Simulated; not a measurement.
# Pd3YbB, PBE: a self-consistent calculation at fixed positions

Program: an electronic-structure code (development build), plane waves with its own PAW datasets. The cell is strained, with displaced atoms. It was generated, and needn't be a real material.

## Input

Lengths are in Å, energies in eV and positions fractional. Keys for the starting density, mixing and convergence are left out.

```yaml
crystal:
  lattice:
    - [4.157497, -0.064665, -0.003799]
    - [-0.064665, 4.006031, -0.048879]
    - [-0.003799, -0.048879, 4.012297]
  atoms:
    - { symbol: Pd, position: [0.026319, 0.452397, 0.49056], spin: 1, spin_axis: [-0.6584, 0.5558, 0.50754] }
    - { symbol: Pd, position: [0.517318, 0.034458, 0.430046], spin: 1, spin_axis: [0.3276, 0.36313, -0.87225] }
    - { symbol: Pd, position: [0.535033, 0.465831, 0.054644], spin: 1, spin_axis: [0.40461, 0.11991, -0.9066] }
    - { symbol: Yb, position: [0.988117, 0.012341, 0.030018], spin: 1, spin_axis: [-0.74679, -0.58201, -0.32182] }
    - { symbol: B, position: [0.461346, 0.465747, 0.528551] }
kpoints:
  mp_grid: { grid: [4, 5, 5], shift: [0.5, 0.0, 0.5] }
magnetization:
  noncollinear: true
  spin_orbit: false
scf:
  occupations: { method: fermi_dirac }
hamiltonian:
  pseudopotentials: { kind: paw }
  xc: pbe
basis:
  ecutwfc: 420
```

## Result

- Free energy: -34868.1265 eV per cell, -6973.6253 eV per atom (its zero depends on the PAW datasets)
- Energy extrapolated to zero smearing: -34868.0408 eV per cell
- Valence electrons: 81
- k-points at the start of the run: 100
- Spin: spinor wavefunctions, with every site's spin moment under 0.01 μB

Electrons near each atom are the smooth valence density's integral over a sphere (radii in Å: Pd 1.40, Yb 1.40, B 1.15). The spheres may overlap, only waves up to 11 Å⁻¹ are summed, and the values aren't ionic charges.

| Atom | Electrons |
|---|---|
| Pd 1 | 17.94 |
| Pd 2 | 18.15 |
| Pd 3 | 18.04 |
| Yb 4 | 22.47 |
| B 5 | 4.17 |

Long-wave Fourier components of the smooth valence density, as its integral over the cell times exp(-iG·r), in electrons:

| h k l | d, Å | Re | Im |
|---|---|---|---|
| 1 0 0 | 4.156 | 3.33 | 3.24 |
| 0 0 1 | 4.011 | 3.36 | -14.7 |
| 0 1 0 | 4.004 | 3.72 | -12.0 |
| 1 -1 0 | 2.930 | 6.15 | 1.62 |
| 1 0 -1 | 2.890 | 4.11 | 0.03 |
| 1 0 1 | 2.883 | 7.18 | 9.18 |
| 0 1 -1 | 2.869 | 9.62 | 5.89 |
| 1 1 0 | 2.839 | 6.58 | 2.60 |
| 0 1 1 | 2.800 | 5.08 | -1.24 |
| 1 -1 1 | 2.385 | 36.2 | -5.76 |
| 1 -1 -1 | 2.348 | 37.9 | -3.93 |
| 1 1 -1 | 2.338 | 37.1 | -0.63 |
| 1 1 1 | 2.297 | 38.5 | -3.24 |
| 2 0 0 | 2.078 | 34.8 | -5.41 |

This state isn't known to be the ground state.
